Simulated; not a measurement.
# Fe4As4, PBE with spin-orbit coupling: a self-consistent calculation at fixed positions

Program: an electronic-structure code (development build), plane waves with its own PAW datasets. The cell is a known structure type with other elements put in, at an estimated volume. It was generated, and needn't be a real material.

## Input

Lengths are in Å, energies in eV and positions fractional. Keys for the starting density, mixing and convergence are left out.

```yaml
crystal:
  lattice:
    - [3.680259, 0.0, 5.03078]
    - [0.0, 3.680259, 0.0]
    - [3.680259, 0.0, -5.03078]
  atoms:
    - { symbol: Fe, position: [0.375, 0.25, 0.375], spin: 4, spin_axis: [0.59043, 0.0, -0.80709] }
    - { symbol: Fe, position: [0.875, 0.25, 0.875], spin: 4, spin_axis: [0.59043, 0.0, -0.80709] }
    - { symbol: Fe, position: [0.125, 0.75, 0.125], spin: 4, spin_axis: [0.59043, 0.0, -0.80709] }
    - { symbol: Fe, position: [0.625, 0.75, 0.625], spin: 4, spin_axis: [0.59043, 0.0, -0.80709] }
    - { symbol: As, position: [0.25115, 0.25, 0.99885] }
    - { symbol: As, position: [0.75115, 0.25, 0.49885] }
    - { symbol: As, position: [0.24885, 0.75, 0.50115] }
    - { symbol: As, position: [0.74885, 0.75, 0.00115] }
kpoints:
  mp_grid: { grid: [3, 5, 3], shift: [0.0, 0.0, 0.0] }
magnetization:
  noncollinear: true
  spin_orbit: true
scf:
  occupations: { method: fermi_dirac, width: 0.0159 }
hamiltonian:
  pseudopotentials: { kind: paw_fr }
  xc: pbe
basis:
  ecutwfc: 420
```

## Result

- Free energy: -37346.4813 eV per cell, -4668.3102 eV per atom (its zero depends on the PAW datasets)
- Energy extrapolated to zero smearing: -37346.4780 eV per cell
- Valence electrons: 124
- k-points at the start of the run: 15
- Spin: spinor wavefunctions
- Total spin moment of the cell: about (3.1, 0.0, -1.7) μB

Electrons near each atom are the smooth valence density's integral over a sphere (radii in Å: Fe 1.40, As 1.40). The spheres may overlap, only waves up to 11 Å⁻¹ are summed, and the values aren't ionic charges. The spin moments are the program's own, under a smooth weight round each atom that overlaps its neighbours', so an atom can show some of a neighbour's spin and they needn't add up to the total.

| Atom | Electrons | Spin moment (x, y, z), μB |
|---|---|---|
| Fe 1 | 16.47 | 0.77, 0.00, -0.42 |
| Fe 2 | 16.47 | 0.77, 0.00, -0.42 |
| Fe 3 | 16.47 | 0.77, 0.00, -0.42 |
| Fe 4 | 16.47 | 0.77, 0.00, -0.42 |
| As 5 | 14.55 | 0.01, 0.00, 0.00 |
| As 6 | 14.55 | 0.01, 0.00, 0.00 |
| As 7 | 14.55 | 0.01, 0.00, 0.00 |
| As 8 | 14.55 | 0.01, 0.00, 0.00 |

Long-wave Fourier components of the smooth valence density, as its integral over the cell times exp(-iG·r), in electrons:

| h k l | d, Å | Re | Im |
|---|---|---|---|
| 1 0 -1 | 5.031 | 55.4 | 0.00 |
| 0 0 2 | 2.970 | 39.9 | 0.00 |
| 1 1 -1 | 2.970 | -39.9 | 0.00 |
| 1 -1 -1 | 2.970 | 39.9 | 0.00 |
| 2 0 0 | 2.970 | -39.9 | 0.00 |
| 1 1 1 | 2.602 | 5.50 | 0.00 |
| 1 -1 1 | 2.602 | -5.50 | 0.00 |
| 2 0 -2 | 2.515 | 5.55 | 0.00 |
| 0 1 2 | 2.311 | 38.6 | 0.00 |
| 0 1 -2 | 2.311 | -38.6 | 0.00 |
| 2 1 0 | 2.311 | 38.6 | 0.00 |
| 2 -1 0 | 2.311 | -38.6 | 0.00 |
| 1 0 -3 | 2.077 | -0.54 | 0.00 |
| 2 1 -2 | 2.077 | 0.54 | 0.00 |

This state isn't known to be the ground state.
